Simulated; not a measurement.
# F6Rh2, r2SCAN with spin-orbit coupling: a self-consistent calculation at fixed positions

Program: an electronic-structure code (development build), plane waves with its own PAW datasets. The cell is strained, with displaced atoms. It was generated, and needn't be a real material.

## Input

Lengths are in Å, energies in eV and positions fractional. Keys for the starting density, mixing and convergence are left out.

```yaml
crystal:
  lattice:
    - [2.254726, -1.525058, -3.893303]
    - [0.023865, 2.64934, -3.891283]
    - [2.93375, 1.449759, 3.810557]
  atoms:
    - { symbol: F, position: [0.93151, 0.555797, 0.727992] }
    - { symbol: F, position: [0.244098, 0.923783, 0.747871] }
    - { symbol: F, position: [0.579479, 0.235861, 0.733449] }
    - { symbol: F, position: [0.082806, 0.434409, 0.26907] }
    - { symbol: F, position: [0.759129, 0.073241, 0.264722] }
    - { symbol: F, position: [0.433547, 0.755212, 0.245433] }
    - { symbol: Rh, position: [0.981654, 0.990521, 0.961918], spin: 1, spin_axis: [0.58408, 0.28863, 0.75864] }
    - { symbol: Rh, position: [0.47257, 0.519197, 0.489764], spin: 1, spin_axis: [0.58408, 0.28863, 0.75864] }
kpoints:
  mp_grid: { grid: [5, 5, 4], shift: [0.0, 0.5, 0.0] }
magnetization:
  noncollinear: true
  spin_orbit: true
scf:
  occupations: { method: fermi_dirac }
hamiltonian:
  pseudopotentials: { kind: paw_fr }
  xc: r2scan
basis:
  ecutwfc: 500
```

## Result

- Free energy: -17670.6711 eV per cell, -2208.8339 eV per atom (its zero depends on the PAW datasets)
- Energy extrapolated to zero smearing: -17670.6708 eV per cell
- Valence electrons: 76
- k-points at the start of the run: 100
- Spin: spinor wavefunctions, with every site's spin moment under 0.01 μB

Electrons near each atom are the smooth valence density's integral over a sphere (radii in Å: F 0.96, Rh 1.40). The spheres may overlap, only waves up to 11 Å⁻¹ are summed, and the values aren't ionic charges.

| Atom | Electrons |
|---|---|
| F 1 | 6.77 |
| F 2 | 6.91 |
| F 3 | 6.84 |
| F 4 | 6.81 |
| F 5 | 6.77 |
| F 6 | 6.76 |
| Rh 7 | 17.00 |
| Rh 8 | 17.20 |

Long-wave Fourier components of the smooth valence density, as the integral over the cell of the density times exp(-iG·r), in electrons:

| h k l | d, Å | Re | Im |
|---|---|---|---|
| 0 0 1 | 4.291 | -3.07 | 2.17 |
| 1 0 0 | 3.965 | 0.58 | -0.72 |
| 0 1 0 | 3.875 | 0.36 | 2.00 |
| 1 1 -1 | 3.869 | 0.53 | -1.91 |
| 1 1 0 | 3.499 | 21.8 | 2.76 |
| 0 1 -1 | 3.464 | 21.6 | -3.38 |
| 1 0 -1 | 3.404 | 20.6 | -1.32 |
| 1 0 1 | 2.586 | 17.7 | 4.97 |
| 0 1 1 | 2.512 | 19.8 | 3.11 |
| 1 1 -2 | 2.496 | 18.6 | -3.33 |
| 2 1 -1 | 2.373 | 2.45 | 2.61 |
| 1 -1 0 | 2.365 | 1.97 | 3.74 |
| 1 2 -1 | 2.354 | 4.05 | -1.28 |
| 1 1 1 | 2.208 | 0.56 | 1.53 |

This state isn't known to be the ground state.
